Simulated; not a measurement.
# PbCu6O8, a composed functional: a self-consistent calculation at fixed positions

Program: an electronic-structure code (development build), plane waves with its own PAW datasets. The cell is strained, with displaced atoms. It was generated, and needn't be a real material.

## Input

Lengths are in Å, energies in eV and positions fractional. Keys for the starting density, mixing and convergence are left out.

```yaml
crystal:
  lattice:
    - [0.024087, 4.732045, 4.556934]
    - [4.71594, 0.028328, 4.552694]
    - [4.728566, 4.74043, 0.015701]
  atoms:
    - { symbol: Pb, position: [0.02718, 0.993604, 0.968278] }
    - { symbol: Cu, position: [0.970393, 0.016666, 0.505779] }
    - { symbol: Cu, position: [0.529791, 0.502372, 0.992014] }
    - { symbol: Cu, position: [0.518993, 0.001494, 0.979164] }
    - { symbol: Cu, position: [0.025836, 0.473205, 0.47073] }
    - { symbol: Cu, position: [0.531788, 0.017935, 0.497283] }
    - { symbol: Cu, position: [0.02968, 0.509256, 0.995471] }
    - { symbol: O, position: [0.157712, 0.100662, 0.169673] }
    - { symbol: O, position: [0.43659, 0.858079, 0.862874] }
    - { symbol: O, position: [0.130186, 0.138515, 0.552583] }
    - { symbol: O, position: [0.873401, 0.45572, 0.821849] }
    - { symbol: O, position: [0.574553, 0.166801, 0.142767] }
    - { symbol: O, position: [0.850156, 0.868307, 0.853522] }
    - { symbol: O, position: [0.146206, 0.539616, 0.16645] }
    - { symbol: O, position: [0.848733, 0.845906, 0.448012] }
kpoints:
  mp_grid: { grid: [4, 4, 4], shift: [0.0, 0.5, 0.0] }
magnetization:
  spin_polarized: false
scf:
  occupations: { method: methfessel_paxton, width: 0.0347 }
  lower_state_search: "off"
hamiltonian:
  pseudopotentials: { kind: paw }
  xc: { exchange: r2scan, correlation: pbe }
basis:
  ecutwfc: 500
```

## Result

- Free energy: -56239.6638 eV per cell, -3749.3109 eV per atom (its zero depends on the PAW datasets)
- Energy extrapolated to zero smearing: -56239.6638 eV per cell
- Valence electrons: 176
- k-points at the start of the run: 32
- Spin: not polarised

Electrons near each atom are the smooth valence density's integral over a sphere (radii in Å: Pb 1.40, Cu 1.40, O 0.95). The spheres may overlap, only waves up to 11 Å⁻¹ are summed, and the values aren't ionic charges.

| Atom | Electrons |
|---|---|
| Pb 1 | 11.90 |
| Cu 2 | 19.61 |
| Cu 3 | 19.22 |
| Cu 4 | 19.24 |
| Cu 5 | 19.83 |
| Cu 6 | 19.11 |
| Cu 7 | 18.88 |
| O 8 | 5.65 |
| O 9 | 5.74 |
| O 10 | 5.76 |
| O 11 | 5.63 |
| O 12 | 5.65 |
| O 13 | 5.76 |
| O 14 | 5.86 |
| O 15 | 5.70 |

Long-wave Fourier components of the smooth valence density, as the integral over the cell of the density times exp(-iG·r), in electrons:

| h k l | d, Å | Re | Im |
|---|---|---|---|
| 1 1 1 | 5.404 | 19.9 | -1.11 |
| 0 0 1 | 5.380 | 18.9 | 2.54 |
| 1 0 0 | 5.368 | 21.4 | 4.23 |
| 0 1 0 | 5.361 | 21.6 | -4.60 |
| 1 0 1 | 4.722 | -37.8 | -5.74 |
| 0 1 1 | 4.710 | -34.8 | 13.9 |
| 1 1 0 | 4.547 | -32.4 | 7.86 |
| 1 1 2 | 3.348 | -17.0 | -1.16 |
| 1 -1 0 | 3.322 | -19.3 | 9.09 |
| 2 1 1 | 3.282 | -15.9 | 15.1 |
| 1 2 1 | 3.275 | -20.3 | -12.3 |
| 0 1 -1 | 3.268 | -17.8 | 2.36 |
| 1 0 -1 | 3.267 | -18.7 | -1.18 |
| 2 1 2 | 2.847 | -4.84 | 3.11 |

This state isn't known to be the ground state.
